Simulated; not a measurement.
# Sb8Fe4, a composed functional: a self-consistent calculation at fixed positions

Program: an electronic-structure code (development build), plane waves with its own PAW datasets. The cell is a known structure type with other elements put in, at an estimated volume. It was generated, and needn't be a real material.

## Input

Lengths are in Å, energies in eV and positions fractional. Keys for the starting density, mixing and convergence are left out.

```yaml
crystal:
  lattice:
    - [5.646437, 0.0, 0.0]
    - [-2.823219, 4.889964, 0.0]
    - [0.0, 0.0, 9.186961]
  atoms:
    - { symbol: Sb, position: [0.83031, 0.66062, 0.25] }
    - { symbol: Sb, position: [0.16969, 0.83031, 0.75] }
    - { symbol: Sb, position: [0.33938, 0.16969, 0.25] }
    - { symbol: Sb, position: [0.16969, 0.33938, 0.75] }
    - { symbol: Sb, position: [0.83031, 0.16969, 0.25] }
    - { symbol: Sb, position: [0.66062, 0.83031, 0.75] }
    - { symbol: Sb, position: [0.0, 0.0, 0.0] }
    - { symbol: Sb, position: [0.0, 0.0, 0.5] }
    - { symbol: Fe, position: [0.3333, 0.6667, 0.06161] }
    - { symbol: Fe, position: [0.6666, 0.3333, 0.56161] }
    - { symbol: Fe, position: [0.3333, 0.6667, 0.43839] }
    - { symbol: Fe, position: [0.6667, 0.3334, 0.93839] }
kpoints:
  mp_grid: { grid: [4, 4, 2], shift: [0.0, 0.0, 0.5] }
magnetization:
  spin_polarized: false
scf:
  occupations: { method: fermi_dirac }
  lower_state_search: "off"
hamiltonian:
  pseudopotentials: { kind: paw }
  xc: { exchange: rpbe, correlation: lyp }
basis:
  ecutwfc: 420
```

## Result

- Free energy: -69834.6367 eV per cell, -5819.5531 eV per atom (its zero depends on the PAW datasets)
- Energy extrapolated to zero smearing: -69834.2009 eV per cell
- Valence electrons: 184
- k-points at the start of the run: 10
- Spin: not polarised

Electrons near each atom are the smooth valence density's integral over a sphere (radii in Å: Sb 1.40, Fe 1.40). The spheres may overlap, only waves up to 11 Å⁻¹ are summed, and the values aren't ionic charges.

| Atom | Electrons |
|---|---|
| Sb 1 | 13.32 |
| Sb 2 | 13.32 |
| Sb 3 | 13.32 |
| Sb 4 | 13.32 |
| Sb 5 | 13.32 |
| Sb 6 | 13.32 |
| Sb 7 | 13.29 |
| Sb 8 | 13.29 |
| Fe 9 | 15.07 |
| Fe 10 | 15.07 |
| Fe 11 | 15.07 |
| Fe 12 | 15.07 |

Long-wave Fourier components of the smooth valence density, as its integral over the cell times exp(-iG·r), in electrons:

| h k l | d, Å | Re | Im |
|---|---|---|---|
| 0 1 0 | 4.890 | 6.28 | 0.00 |
| 1 0 0 | 4.890 | 6.28 | 0.00 |
| 1 -1 0 | 4.890 | 6.28 | -0.01 |
| 0 0 2 | 4.593 | -7.24 | 0.00 |
| 0 1 1 | 4.317 | -2.78 | 0.00 |
| 0 1 -1 | 4.317 | 2.77 | 0.01 |
| 1 0 1 | 4.317 | 2.78 | 0.00 |
| 1 0 -1 | 4.317 | -2.77 | 0.01 |
| 1 -1 1 | 4.317 | -2.78 | 0.01 |
| 1 -1 -1 | 4.317 | 2.78 | -0.01 |
| 0 1 2 | 3.348 | -6.47 | 0.00 |
| 0 1 -2 | 3.348 | -6.46 | 0.01 |
| 1 0 2 | 3.348 | -6.47 | 0.00 |
| 1 0 -2 | 3.348 | -6.46 | -0.01 |

This state isn't known to be the ground state.
